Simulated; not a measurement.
# H8Ru2Nb4, r2SCAN: a self-consistent calculation at fixed positions

Program: an electronic-structure code (development build), plane waves with its own PAW datasets. The cell is a known structure type with other elements put in, at an estimated volume. It was generated, and needn't be a real material.

## Input

Lengths are in Å, energies in eV and positions fractional. Keys for the starting density, mixing and convergence are left out.

```yaml
crystal:
  lattice:
    - [3.478496, 4.176591, 0.0]
    - [3.478496, -4.176591, 0.0]
    - [0.0, 0.0, -4.790355]
  atoms:
    - { symbol: H, position: [0.277, 0.723, 0.515] }
    - { symbol: H, position: [0.723, 0.277, 0.015] }
    - { symbol: H, position: [0.723, 0.277, 0.485] }
    - { symbol: H, position: [0.277, 0.723, 0.985] }
    - { symbol: Ru, position: [0.135, 0.865, 0.75] }
    - { symbol: Ru, position: [0.865, 0.135, 0.25] }
    - { symbol: H, position: [0.8779, 0.6541, 0.75] }
    - { symbol: H, position: [0.1221, 0.3459, 0.25] }
    - { symbol: H, position: [0.6541, 0.8779, 0.25] }
    - { symbol: H, position: [0.3459, 0.1221, 0.75] }
    - { symbol: Nb, position: [0.649, 0.931, 0.75] }
    - { symbol: Nb, position: [0.351, 0.069, 0.25] }
    - { symbol: Nb, position: [0.931, 0.649, 0.25] }
    - { symbol: Nb, position: [0.069, 0.351, 0.75] }
kpoints:
  mp_grid: { grid: [4, 4, 4], shift: [0.0, 0.0, 0.5] }
magnetization:
  spin_polarized: false
scf:
  occupations: { method: fermi_dirac, width: 0.0642 }
  lower_state_search: "off"
hamiltonian:
  pseudopotentials: { kind: paw }
  xc: r2scan
basis:
  ecutwfc: 500
```

## Result

- Free energy: -30160.4362 eV per cell, -2154.3169 eV per atom (its zero depends on the PAW datasets)
- Energy extrapolated to zero smearing: -30160.3536 eV per cell
- Valence electrons: 92
- k-points at the start of the run: 14
- Spin: not polarised

Electrons near each atom are the smooth valence density's integral over a sphere (radii in Å: H 0.66, Ru 1.40, Nb 1.40). The spheres may overlap, only waves up to 11 Å⁻¹ are summed, and the values aren't ionic charges.

| Atom | Electrons |
|---|---|
| H 1 | 0.72 |
| H 2 | 0.72 |
| H 3 | 0.72 |
| H 4 | 0.72 |
| Ru 5 | 16.02 |
| Ru 6 | 16.02 |
| H 7 | 0.75 |
| H 8 | 0.75 |
| H 9 | 0.75 |
| H 10 | 0.75 |
| Nb 11 | 11.34 |
| Nb 12 | 11.34 |
| Nb 13 | 11.34 |
| Nb 14 | 11.34 |

Long-wave Fourier components of the smooth valence density, as its integral over the cell times exp(-iG·r), in electrons:

| h k l | d, Å | Re | Im |
|---|---|---|---|
| 0 1 0 | 5.346 | 24.2 | 0.00 |
| 1 0 0 | 5.346 | 24.2 | 0.00 |
| 1 -1 0 | 4.177 | -12.8 | 0.00 |
| 0 1 1 | 3.567 | -10.9 | 0.00 |
| 0 1 -1 | 3.567 | 10.9 | 0.00 |
| 1 0 1 | 3.567 | 10.9 | 0.00 |
| 1 0 -1 | 3.567 | -10.9 | 0.00 |
| 1 1 0 | 3.478 | -5.36 | 0.00 |
| 1 -1 1 | 3.148 | -5.23 | 0.00 |
| 1 -1 -1 | 3.148 | 5.23 | 0.00 |
| 0 2 0 | 2.673 | -0.57 | 0.00 |
| 2 0 0 | 2.673 | -0.57 | 0.00 |
| 1 -2 0 | 2.585 | -17.8 | 0.00 |
| 2 -1 0 | 2.585 | -17.8 | 0.00 |

This state isn't known to be the ground state.
